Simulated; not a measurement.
# W3Mo, a composed functional: a self-consistent calculation at fixed positions

Program: an electronic-structure code (development build), plane waves with its own PAW datasets. The cell is a crystal's, with a point defect. It was generated, and needn't be a real material.

## Input

Lengths are in Å, energies in eV and positions fractional. Keys for the starting density, mixing and convergence are left out.

```yaml
crystal:
  lattice:
    - [7.213444, 0.001066, -1.8e-05]
    - [0.0011, 7.444321, 0.001814]
    - [-1.0e-05, 0.000925, 3.798332]
  atoms:
    - { symbol: W, position: [0.219282, 0.039852, 0.066146] }
    - { symbol: W, position: [0.225743, 0.545947, 0.92305] }
    - { symbol: W, position: [0.758574, 0.98194, 0.978512] }
    - { symbol: Mo, position: [0.751776, 0.432354, 0.046995] }
kpoints:
  mp_grid: { grid: [3, 3, 5], shift: [0.5, 0.5, 0.5] }
magnetization:
  spin_polarized: false
scf:
  occupations: { method: fermi_dirac }
  lower_state_search: "off"
hamiltonian:
  pseudopotentials: { kind: paw }
  xc: { exchange: { b88: 0.3, rpbe: 0.7 }, correlation: pbe }
basis:
  ecutwfc: 420
```

## Result

- Free energy: -36153.4860 eV per cell, -9038.3715 eV per atom (its zero depends on the PAW datasets)
- Energy extrapolated to zero smearing: -36153.1954 eV per cell
- Valence electrons: 56
- k-points at the start of the run: 23
- Spin: not polarised

Electrons near each atom are the smooth valence density's integral over a sphere (radii in Å: W 1.40, Mo 1.40). The spheres may overlap, only waves up to 11 Å⁻¹ are summed, and the values aren't ionic charges.

| Atom | Electrons |
|---|---|
| W 1 | 11.62 |
| W 2 | 11.62 |
| W 3 | 11.64 |
| Mo 4 | 11.91 |

Long-wave Fourier components of the smooth valence density, as its integral over the cell times exp(-iG·r), in electrons:

| h k l | d, Å | Re | Im |
|---|---|---|---|
| 0 1 0 | 7.444 | 1.07 | -3.33 |
| 1 0 0 | 7.213 | 5.09 | 0.46 |
| 1 1 0 | 5.181 | 4.79 | 0.66 |
| 1 -1 0 | 5.180 | -2.91 | 0.72 |
| 0 0 1 | 3.798 | 33.8 | -0.95 |
| 0 2 0 | 3.722 | 29.6 | -0.18 |
| 2 0 0 | 3.607 | -33.4 | -4.63 |
| 0 1 1 | 3.384 | -2.08 | -5.75 |
| 0 1 -1 | 3.383 | 3.84 | 1.09 |
| 1 0 -1 | 3.361 | 1.27 | 1.79 |
| 1 0 1 | 3.361 | 5.02 | 1.72 |
| 1 2 0 | 3.308 | -12.9 | -1.43 |
| 1 -2 0 | 3.307 | 18.8 | 1.01 |
| 2 1 0 | 3.246 | -0.21 | 2.30 |

This state isn't known to be the ground state.
